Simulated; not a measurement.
# Si2Ca2, PBE: a self-consistent calculation at fixed positions

Program: an electronic-structure code (development build), plane waves with its own PAW datasets. The cell is strained, with displaced atoms. It was generated, and needn't be a real material.

## Input

Lengths are in Å, energies in eV and positions fractional. Keys for the starting density, mixing and convergence are left out.

```yaml
crystal:
  lattice:
    - [-3.797267, -0.004041, -0.022892]
    - [-0.004743, -4.408908, 0.014466]
    - [0.033973, 2.187443, 5.155095]
  atoms:
    - { symbol: Si, position: [0.725601, 0.024216, 0.14728] }
    - { symbol: Si, position: [0.246146, 0.96811, 0.868618] }
    - { symbol: Ca, position: [0.690238, 0.320797, 0.663352] }
    - { symbol: Ca, position: [0.257964, 0.635948, 0.264187] }
kpoints:
  mp_grid: { grid: [5, 5, 4], shift: [0.5, 0.5, 0.5] }
magnetization:
  spin_polarized: false
scf:
  occupations: { method: fermi_dirac }
  lower_state_search: "off"
hamiltonian:
  pseudopotentials: { kind: paw }
  xc: pbe
basis:
  ecutwfc: 420
```

## Result

- Free energy: -4906.7506 eV per cell, -1226.6876 eV per atom (its zero depends on the PAW datasets)
- Energy extrapolated to zero smearing: -4906.7195 eV per cell
- Valence electrons: 28
- k-points at the start of the run: 50
- Spin: not polarised

Electrons near each atom are the smooth valence density's integral over a sphere (radii in Å: Si 1.40, Ca 1.40). The spheres may overlap, only waves up to 11 Å⁻¹ are summed, and the values aren't ionic charges.

| Atom | Electrons |
|---|---|
| Si 1 | 3.52 |
| Si 2 | 3.44 |
| Ca 3 | 8.58 |
| Ca 4 | 8.61 |

Long-wave Fourier components of the smooth valence density, as its integral over the cell times exp(-iG·r), in electrons:

| h k l | d, Å | Re | Im |
|---|---|---|---|
| 0 0 1 | 5.162 | -1.30 | -1.31 |
| 0 1 0 | 4.064 | -3.58 | -0.94 |
| 0 1 -1 | 4.045 | -5.57 | 1.03 |
| 1 0 0 | 3.797 | -3.05 | -0.48 |
| 1 0 -1 | 3.077 | 9.31 | -1.06 |
| 1 0 1 | 3.041 | -7.26 | -3.70 |
| 1 -1 0 | 2.778 | -7.83 | -0.21 |
| 1 1 -1 | 2.778 | -7.93 | -0.68 |
| 1 1 0 | 2.771 | 9.52 | 2.92 |
| 1 -1 1 | 2.759 | 10.1 | 2.38 |
| 0 1 1 | 2.721 | 10.1 | 3.48 |
| 0 1 -2 | 2.704 | 9.03 | -3.01 |
| 0 0 2 | 2.581 | -7.49 | -3.44 |
| 1 -1 -1 | 2.221 | -4.04 | 0.69 |

This state isn't known to be the ground state.
